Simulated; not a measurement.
# P8Li4H4, PBE: a self-consistent calculation at fixed positions

Program: an electronic-structure code (development build), plane waves with its own PAW datasets. The cell is a known structure type with other elements put in, then strained and with its atoms displaced. It was generated, and needn't be a real material.

## Input

Lengths are in Å, energies in eV and positions fractional. Keys for the starting density, mixing and convergence are left out.

```yaml
crystal:
  lattice:
    - [7.330415, 0.093366, -0.103904]
    - [0.04446, 3.503377, -0.058266]
    - [-0.13919, -0.16391, 9.64225]
  atoms:
    - { symbol: P, position: [0.242333, 0.235389, 0.435032] }
    - { symbol: P, position: [0.285318, 0.790933, 0.92348] }
    - { symbol: P, position: [0.746494, 0.338995, 0.053942] }
    - { symbol: P, position: [0.746532, 0.742671, 0.559342] }
    - { symbol: Li, position: [0.018637, 0.204624, 0.631062] }
    - { symbol: Li, position: [0.519547, 0.787829, 0.134751] }
    - { symbol: Li, position: [0.490382, 0.368785, 0.866636] }
    - { symbol: Li, position: [0.005102, 0.757213, 0.371601] }
    - { symbol: P, position: [0.622406, 0.212156, 0.649897] }
    - { symbol: P, position: [0.852826, 0.755841, 0.150677] }
    - { symbol: P, position: [0.15713, 0.2577, 0.817856] }
    - { symbol: P, position: [0.360653, 0.790828, 0.288653] }
    - { symbol: H, position: [0.168143, 0.347999, 0.117153] }
    - { symbol: H, position: [0.373962, 0.687326, 0.648603] }
    - { symbol: H, position: [0.638825, 0.29677, 0.354821] }
    - { symbol: H, position: [0.859289, 0.778471, 0.857678] }
kpoints:
  mp_grid: { grid: [3, 5, 2], shift: [0.0, 0.5, 0.0] }
magnetization:
  spin_polarized: false
scf:
  occupations: { method: fermi_dirac }
  lower_state_search: "off"
hamiltonian:
  pseudopotentials: { kind: paw }
  xc: pbe
basis:
  ecutwfc: 420
```

## Result

- Free energy: -6918.9331 eV per cell, -432.4333 eV per atom (its zero depends on the PAW datasets)
- Energy extrapolated to zero smearing: -6918.8288 eV per cell
- Valence electrons: 56
- k-points at the start of the run: 16
- Spin: not polarised

Electrons near each atom are the smooth valence density's integral over a sphere (radii in Å: P 1.39, Li 1.40, H 0.66). The spheres may overlap, only waves up to 11 Å⁻¹ are summed, and the values aren't ionic charges.

| Atom | Electrons |
|---|---|
| P 1 | 4.34 |
| P 2 | 4.61 |
| P 3 | 4.88 |
| P 4 | 4.64 |
| Li 5 | 3.05 |
| Li 6 | 3.46 |
| Li 7 | 3.17 |
| Li 8 | 2.85 |
| P 9 | 4.61 |
| P 10 | 4.86 |
| P 11 | 4.60 |
| P 12 | 4.34 |
| H 13 | 0.47 |
| H 14 | 0.48 |
| H 15 | 0.48 |
| H 16 | 0.49 |

Long-wave Fourier components of the smooth valence density, as its integral over the cell times exp(-iG·r), in electrons:

| h k l | d, Å | Re | Im |
|---|---|---|---|
| 0 0 1 | 9.635 | 0.74 | 0.28 |
| 1 0 0 | 7.327 | -1.99 | -0.62 |
| 1 0 -1 | 5.912 | -2.70 | 0.19 |
| 1 0 1 | 5.755 | -0.80 | -0.05 |
| 0 0 2 | 4.818 | 0.51 | -1.38 |
| 1 0 -2 | 4.078 | -11.6 | 2.21 |
| 1 0 2 | 3.975 | 12.7 | 3.06 |
| 2 0 0 | 3.663 | -4.24 | -0.04 |
| 0 1 0 | 3.501 | -0.47 | 0.97 |
| 2 0 -1 | 3.456 | -5.25 | 2.23 |
| 2 0 1 | 3.393 | 3.48 | 2.69 |
| 0 1 -1 | 3.326 | -9.82 | 1.90 |
| 0 1 1 | 3.256 | 5.35 | 1.05 |
| 0 0 3 | 3.212 | -0.86 | 0.71 |

This state isn't known to be the ground state.
